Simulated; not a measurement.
# Fe4PO10, a composed functional: a self-consistent calculation at fixed positions

Program: an electronic-structure code (development build), plane waves with its own PAW datasets. The cell is a crystal's, with a point defect. It was generated, and needn't be a real material.

## Input

Lengths are in Å, energies in eV and positions fractional. Keys for the starting density, mixing and convergence are left out.

```yaml
crystal:
  lattice:
    - [0.019576, 5.356829, 0.02054]
    - [5.31795, 0.019576, 0.009899]
    - [2.657208, 2.664227, -6.227878]
  atoms:
    - { symbol: Fe, position: [0.518867, 0.504786, 0.984603] }
    - { symbol: Fe, position: [0.513038, 0.027242, 0.488643] }
    - { symbol: Fe, position: [0.992377, 0.506373, 0.00732] }
    - { symbol: Fe, position: [0.507925, 0.498949, 0.485594] }
    - { symbol: P, position: [0.867601, 0.110856, 0.747845] }
    - { symbol: O, position: [0.29006, 0.791415, 0.400417] }
    - { symbol: O, position: [0.801195, 0.797581, 0.889145] }
    - { symbol: O, position: [0.809093, 0.830746, 0.374625] }
    - { symbol: O, position: [0.794242, 0.303472, 0.872742] }
    - { symbol: O, position: [0.691499, 0.183798, 0.614218] }
    - { symbol: O, position: [0.169063, 0.70218, 0.108573] }
    - { symbol: O, position: [0.181762, 0.167688, 0.629917] }
    - { symbol: O, position: [0.179982, 0.171683, 0.129383] }
    - { symbol: O, position: [0.650313, 0.377758, 0.240848] }
    - { symbol: O, position: [0.376675, 0.617223, 0.751235] }
kpoints:
  mp_grid: { grid: [4, 4, 3], shift: [0.0, 0.5, 0.5] }
magnetization:
  spin_polarized: false
scf:
  occupations: { method: gaussian, width: 0.0109 }
  lower_state_search: "off"
hamiltonian:
  pseudopotentials: { kind: paw }
  xc:
    exchange: { pbe: { weight: 1.0, kappa: 1.08, mu: 0.2171 } }
    correlation: pbesol
basis:
  ecutwfc: 420
```

## Result

- Free energy: -24387.4681 eV per cell, -1625.8312 eV per atom (its zero depends on the PAW datasets)
- Energy extrapolated to zero smearing: -24387.4669 eV per cell
- Valence electrons: 129
- k-points at the start of the run: 24
- Spin: not polarised

Electrons near each atom are the smooth valence density's integral over a sphere (radii in Å: Fe 1.40, P 1.39, O 0.95). The spheres may overlap, only waves up to 11 Å⁻¹ are summed, and the values aren't ionic charges.

| Atom | Electrons |
|---|---|
| Fe 1 | 15.96 |
| Fe 2 | 16.08 |
| Fe 3 | 16.13 |
| Fe 4 | 15.81 |
| P 5 | 9.28 |
| O 6 | 5.35 |
| O 7 | 5.92 |
| O 8 | 5.36 |
| O 9 | 5.88 |
| O 10 | 5.93 |
| O 11 | 5.37 |
| O 12 | 5.87 |
| O 13 | 5.31 |
| O 14 | 5.64 |
| O 15 | 5.53 |

Long-wave Fourier components of the smooth valence density, as its integral over the cell times exp(-iG·r), in electrons:

| h k l | d, Å | Re | Im |
|---|---|---|---|
| 0 0 1 | 6.243 | 0.19 | 2.51 |
| 1 0 0 | 4.936 | -23.2 | 7.51 |
| 1 0 1 | 4.909 | 25.8 | 1.63 |
| 0 1 0 | 4.899 | -23.4 | -2.77 |
| 0 1 1 | 4.886 | -25.6 | 5.04 |
| 1 1 1 | 3.788 | -1.33 | -0.80 |
| 1 -1 0 | 3.760 | -0.22 | -2.94 |
| 1 0 -1 | 3.299 | 33.5 | 1.61 |
| 0 1 -1 | 3.283 | -34.7 | 2.62 |
| 1 0 2 | 3.274 | -35.1 | -6.95 |
| 0 1 2 | 3.272 | -34.0 | -0.07 |
| 1 1 0 | 3.250 | 13.2 | 0.65 |
| 1 1 2 | 3.227 | -11.3 | 5.80 |
| 1 -1 -1 | 3.225 | 11.6 | -3.47 |

This state isn't known to be the ground state.
